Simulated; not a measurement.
# Rb2Cl6Fe2, PBE: a self-consistent calculation at fixed positions

Program: an electronic-structure code (development build), plane waves with its own PAW datasets. The cell is a known structure type with other elements put in, then strained and with its atoms displaced. It was generated, and needn't be a real material.

## Input

Lengths are in Å, energies in eV and positions fractional. Keys for the starting density, mixing and convergence are left out.

```yaml
crystal:
  lattice:
    - [3.646209, 6.284034, 0.037347]
    - [-3.454813, 6.173532, 0.069105]
    - [-0.026472, 0.051231, 5.685094]
  atoms:
    - { symbol: Rb, position: [0.330657, 0.387436, 0.705053] }
    - { symbol: Rb, position: [0.664253, 0.676623, 0.201408] }
    - { symbol: Cl, position: [0.167184, 0.134099, 0.278013] }
    - { symbol: Cl, position: [0.850649, 0.342828, 0.753384] }
    - { symbol: Cl, position: [0.697519, 0.119714, 0.258133] }
    - { symbol: Cl, position: [0.834746, 0.892924, 0.726477] }
    - { symbol: Cl, position: [0.146369, 0.692909, 0.247898] }
    - { symbol: Cl, position: [0.336015, 0.831638, 0.71922] }
    - { symbol: Fe, position: [0.002923, 0.030063, 0.0096] }
    - { symbol: Fe, position: [0.999614, 0.976028, 0.5405] }
kpoints:
  mp_grid: { grid: [3, 3, 3], shift: [0.5, 0.0, 0.5] }
magnetization:
  spin_polarized: false
scf:
  occupations: { method: fermi_dirac }
  lower_state_search: "off"
hamiltonian:
  pseudopotentials: { kind: paw }
  xc: pbe
basis:
  ecutwfc: 420
```

## Result

- Free energy: -21981.3423 eV per cell, -2198.1342 eV per atom (its zero depends on the PAW datasets)
- Energy extrapolated to zero smearing: -21981.1954 eV per cell
- Valence electrons: 92
- k-points at the start of the run: 14
- Spin: not polarised

Electrons near each atom are the smooth valence density's integral over a sphere (radii in Å: Rb 1.40, Cl 1.28, Fe 1.40). The spheres may overlap, only waves up to 11 Å⁻¹ are summed, and the values aren't ionic charges.

| Atom | Electrons |
|---|---|
| Rb 1 | 7.45 |
| Rb 2 | 7.44 |
| Cl 3 | 6.25 |
| Cl 4 | 6.22 |
| Cl 5 | 6.23 |
| Cl 6 | 6.58 |
| Cl 7 | 6.23 |
| Cl 8 | 6.23 |
| Fe 9 | 15.50 |
| Fe 10 | 16.19 |

Long-wave Fourier components of the smooth valence density, as its integral over the cell times exp(-iG·r), in electrons:

| h k l | d, Å | Re | Im |
|---|---|---|---|
| 1 0 0 | 6.251 | 30.2 | 0.19 |
| 1 1 0 | 6.226 | 31.3 | 0.12 |
| 0 1 0 | 6.086 | 30.5 | 2.18 |
| 0 0 1 | 5.684 | -2.50 | 2.70 |
| 1 1 1 | 4.235 | -3.12 | -2.32 |
| 1 0 1 | 4.207 | 2.22 | 5.16 |
| 1 0 -1 | 4.204 | -1.86 | 1.63 |
| 0 1 1 | 4.189 | 1.21 | -3.20 |
| 1 1 -1 | 4.161 | 2.15 | -11.8 |
| 0 1 -1 | 4.120 | -3.40 | -1.40 |
| 2 1 0 | 3.632 | 25.9 | -2.02 |
| 1 -1 0 | 3.549 | 25.7 | 4.16 |
| 1 2 0 | 3.535 | 24.8 | 0.08 |
| 2 0 0 | 3.125 | 8.50 | 0.56 |

This state isn't known to be the ground state.
